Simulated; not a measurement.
# Ti2Si2Hf, r2SCAN with spin-orbit coupling: a self-consistent calculation at fixed positions

Program: an electronic-structure code (development build), plane waves with its own PAW datasets. The cell is a known structure type with other elements put in, at an estimated volume. It was generated, and needn't be a real material.

## Input

Lengths are in Å, energies in eV and positions fractional. Keys for the starting density, mixing and convergence are left out.

```yaml
crystal:
  lattice:
    - [0.0, 3.873287, 0.0]
    - [3.873287, 0.0, 0.0]
    - [1.936643, 1.936643, -4.996954]
  atoms:
    - { symbol: Ti, position: [0.75, 0.25, 0.5], spin: 1, spin_axis: [0.0, 1.0, 0.0] }
    - { symbol: Ti, position: [0.25, 0.75, 0.5], spin: 1, spin_axis: [0.0, 1.0, 0.0] }
    - { symbol: Si, position: [0.375, 0.375, 0.25] }
    - { symbol: Si, position: [0.625, 0.625, 0.75] }
    - { symbol: Hf, position: [0.0, 0.0, 0.0] }
kpoints:
  mp_grid: { grid: [5, 5, 4], shift: [0.5, 0.5, 0.0] }
magnetization:
  noncollinear: true
  spin_orbit: true
scf:
  occupations: { method: fermi_dirac, width: 0.0347 }
hamiltonian:
  pseudopotentials: { kind: paw_fr }
  xc: r2scan
basis:
  ecutwfc: 500
```

## Result

- Free energy: -21993.2142 eV per cell, -4398.6428 eV per atom (its zero depends on the PAW datasets)
- Energy extrapolated to zero smearing: -21993.2080 eV per cell
- Valence electrons: 58
- k-points at the start of the run: 51
- Spin: spinor wavefunctions
- Total spin moment of the cell: about (0.0, 0.2, 0.0) μB

Electrons near each atom are the smooth valence density's integral over a sphere (radii in Å: Ti 1.40, Si 1.40, Hf 1.40). The spheres may overlap, only waves up to 11 Å⁻¹ are summed, and the values aren't ionic charges. The spin moments are the program's own, under a smooth weight round each atom that overlaps its neighbours', so an atom can show some of a neighbour's spin and they needn't add up to the total.

| Atom | Electrons | Spin moment (x, y, z), μB |
|---|---|---|
| Ti 1 | 11.71 | 0.00, 0.06, 0.00 |
| Ti 2 | 11.71 | 0.00, 0.06, 0.00 |
| Si 3 | 4.14 | 0.00, 0.01, 0.00 |
| Si 4 | 4.14 | 0.00, 0.01, 0.00 |
| Hf 5 | 23.82 | 0.00, 0.01, 0.00 |

Long-wave Fourier components of the smooth valence density, as its integral over the cell times exp(-iG·r), in electrons:

| h k l | d, Å | Re | Im |
|---|---|---|---|
| 0 0 1 | 4.997 | 2.20 | 0.00 |
| 0 1 1 | 3.611 | 16.9 | 0.00 |
| 1 0 1 | 3.611 | 16.9 | 0.00 |
| 0 1 0 | 3.611 | 16.9 | 0.00 |
| 1 0 0 | 3.611 | 16.9 | 0.00 |
| 1 1 1 | 2.739 | 4.38 | 0.00 |
| 1 -1 0 | 2.739 | 4.38 | 0.00 |
| 0 1 -1 | 2.526 | 16.1 | 0.00 |
| 0 1 2 | 2.526 | 16.1 | 0.00 |
| 1 0 2 | 2.526 | 16.1 | 0.00 |
| 1 0 -1 | 2.526 | 16.1 | 0.00 |
| 0 0 2 | 2.498 | 26.3 | 0.00 |
| 1 1 2 | 2.402 | 26.4 | 0.00 |
| 1 -1 1 | 2.402 | 26.4 | 0.00 |

This state isn't known to be the ground state.
